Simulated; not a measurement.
# O6LuSr2Re, r2SCAN with spin-orbit coupling: a self-consistent calculation at fixed positions

Program: an electronic-structure code (development build), plane waves with its own PAW datasets. The cell is a known structure type with other elements put in, at an estimated volume. It was generated, and needn't be a real material.

## Input

Lengths are in Å, energies in eV and positions fractional. Keys for the starting density, mixing and convergence are left out.

```yaml
crystal:
  lattice:
    - [0.0, 4.091499, 4.091499]
    - [4.091499, 0.0, 4.091499]
    - [4.091499, 4.091499, 0.0]
  atoms:
    - { symbol: O, position: [0.75, 0.25, 0.25] }
    - { symbol: O, position: [0.25, 0.75, 0.25] }
    - { symbol: O, position: [0.25, 0.75, 0.75] }
    - { symbol: O, position: [0.75, 0.25, 0.75] }
    - { symbol: O, position: [0.25, 0.25, 0.75] }
    - { symbol: O, position: [0.75, 0.75, 0.25] }
    - { symbol: Lu, position: [0.5, 0.5, 0.5] }
    - { symbol: Sr, position: [0.25, 0.25, 0.25] }
    - { symbol: Sr, position: [0.75, 0.75, 0.75] }
    - { symbol: Re, position: [0.0, 0.0, 0.0] }
kpoints:
  mp_grid: { grid: [4, 4, 4], shift: [0.0, 0.0, 0.0] }
magnetization:
  noncollinear: true
  spin_orbit: true
scf:
  occupations: { method: fermi_dirac, width: 0.0139 }
hamiltonian:
  pseudopotentials: { kind: paw_fr }
  xc: r2scan
basis:
  ecutwfc: 500
```

## Result

- Free energy: -36099.8623 eV per cell, -3609.9862 eV per atom (its zero depends on the PAW datasets)
- Energy extrapolated to zero smearing: -36099.8591 eV per cell
- Valence electrons: 96
- k-points at the start of the run: 8
- Spin: spinor wavefunctions, with every site's spin moment under 0.01 μB

Electrons near each atom are the smooth valence density's integral over a sphere (radii in Å: O 0.95, Lu 1.40, Sr 1.40, Re 1.40). The spheres may overlap, only waves up to 11 Å⁻¹ are summed, and the values aren't ionic charges.

| Atom | Electrons |
|---|---|
| O 1 | 5.75 |
| O 2 | 5.75 |
| O 3 | 5.75 |
| O 4 | 5.75 |
| O 5 | 5.75 |
| O 6 | 5.75 |
| Lu 7 | 23.91 |
| Sr 8 | 7.96 |
| Sr 9 | 7.96 |
| Re 10 | 13.81 |

Long-wave Fourier components of the smooth valence density, as its integral over the cell times exp(-iG·r), in electrons:

| h k l | d, Å | Re | Im |
|---|---|---|---|
| 0 0 1 | 4.724 | -9.73 | 0.00 |
| 0 1 0 | 4.724 | -9.73 | 0.00 |
| 1 0 0 | 4.724 | -9.73 | 0.00 |
| 1 1 1 | 4.724 | -9.73 | 0.00 |
| 0 1 1 | 4.091 | 28.4 | 0.00 |
| 1 0 1 | 4.091 | 28.4 | 0.00 |
| 1 1 0 | 4.091 | 28.4 | 0.00 |
| 0 1 -1 | 2.893 | 24.6 | 0.00 |
| 1 0 -1 | 2.893 | 24.6 | 0.00 |
| 1 1 2 | 2.893 | 24.6 | 0.00 |
| 1 2 1 | 2.893 | 24.6 | 0.00 |
| 1 -1 0 | 2.893 | 24.6 | 0.00 |
| 2 1 1 | 2.893 | 24.6 | 0.00 |
| 0 1 2 | 2.467 | -8.80 | 0.00 |

A later search on this cell and these settings reached a state 33 meV per atom lower, so the state above isn't the ground state.
